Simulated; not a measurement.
# Cl7FeVLi6, PBE: a self-consistent calculation at fixed positions

Program: an electronic-structure code (development build), plane waves with its own PAW datasets. The cell is a crystal's, with a point defect. It was generated, and needn't be a real material.

## Input

Lengths are in Å, energies in eV and positions fractional. Keys for the starting density, mixing and convergence are left out.

```yaml
crystal:
  lattice:
    - [0.016355, 5.078094, 5.027577]
    - [5.014961, 0.026824, 5.017108]
    - [5.024372, 5.077037, 0.017412]
  atoms:
    - { symbol: Cl, position: [0.259702, 0.236824, 0.228387] }
    - { symbol: Fe, position: [0.756305, 0.728622, 0.751598] }
    - { symbol: V, position: [0.002315, 0.028717, 0.981173] }
    - { symbol: Li, position: [0.546302, 0.980513, 0.977546] }
    - { symbol: Li, position: [0.519386, 0.018697, 0.492064] }
    - { symbol: Li, position: [0.000441, 0.501636, 0.526989] }
    - { symbol: Li, position: [0.985841, 0.521687, 0.006767] }
    - { symbol: Li, position: [0.443292, 0.546876, 0.006724] }
    - { symbol: Li, position: [0.025546, 0.992997, 0.490752] }
    - { symbol: Cl, position: [0.79351, 0.247897, 0.199309] }
    - { symbol: Cl, position: [0.227943, 0.768123, 0.267579] }
    - { symbol: Cl, position: [0.270063, 0.799105, 0.729527] }
    - { symbol: Cl, position: [0.767523, 0.259249, 0.747639] }
    - { symbol: Cl, position: [0.281383, 0.194111, 0.734203] }
    - { symbol: Cl, position: [0.75557, 0.749935, 0.266194] }
kpoints:
  mp_grid: { grid: [3, 3, 3], shift: [0.0, 0.0, 0.0] }
magnetization:
  spin_polarized: false
scf:
  occupations: { method: gaussian, width: 0.0132 }
  lower_state_search: "off"
hamiltonian:
  pseudopotentials: { kind: paw }
  xc: pbe
total_charge: -2
basis:
  ecutwfc: 420
```

## Result

- Free energy: -16175.8314 eV per cell, -1078.3888 eV per atom (its zero depends on the PAW datasets)
- Energy extrapolated to zero smearing: -16175.8297 eV per cell
- Valence electrons: 98
- k-points at the start of the run: 14
- Spin: not polarised

Electrons near each atom are the smooth valence density's integral over a sphere (radii in Å: Cl 1.28, Fe 1.40, V 1.40, Li 1.40). The spheres may overlap, only waves up to 11 Å⁻¹ are summed, and the values aren't ionic charges.

| Atom | Electrons |
|---|---|
| Cl 1 | 6.32 |
| Fe 2 | 15.56 |
| V 3 | 12.58 |
| Li 4 | 2.84 |
| Li 5 | 3.25 |
| Li 6 | 3.00 |
| Li 7 | 2.87 |
| Li 8 | 2.91 |
| Li 9 | 2.99 |
| Cl 10 | 6.41 |
| Cl 11 | 6.33 |
| Cl 12 | 6.37 |
| Cl 13 | 6.34 |
| Cl 14 | 6.42 |
| Cl 15 | 6.31 |

Long-wave Fourier components of the smooth valence density, as its integral over the cell times exp(-iG·r), in electrons:

| h k l | d, Å | Re | Im |
|---|---|---|---|
| 1 1 1 | 5.831 | 16.3 | -10.5 |
| 1 0 0 | 5.806 | 13.2 | 8.77 |
| 0 0 1 | 5.804 | 11.4 | 11.0 |
| 0 1 0 | 5.790 | 14.0 | 8.10 |
| 1 0 1 | 5.064 | -2.42 | 1.06 |
| 1 1 0 | 5.014 | -3.33 | -7.77 |
| 0 1 1 | 5.011 | -2.60 | -2.70 |
| 2 1 1 | 3.573 | 13.5 | -1.99 |
| 1 1 2 | 3.571 | 13.8 | 4.64 |
| 0 1 -1 | 3.553 | 12.8 | -4.13 |
| 1 -1 0 | 3.553 | 12.9 | -2.87 |
| 1 2 1 | 3.547 | 14.4 | -0.45 |
| 1 0 -1 | 3.542 | 14.8 | 2.61 |
| 2 1 2 | 3.057 | 11.5 | 7.17 |

This state isn't known to be the ground state.
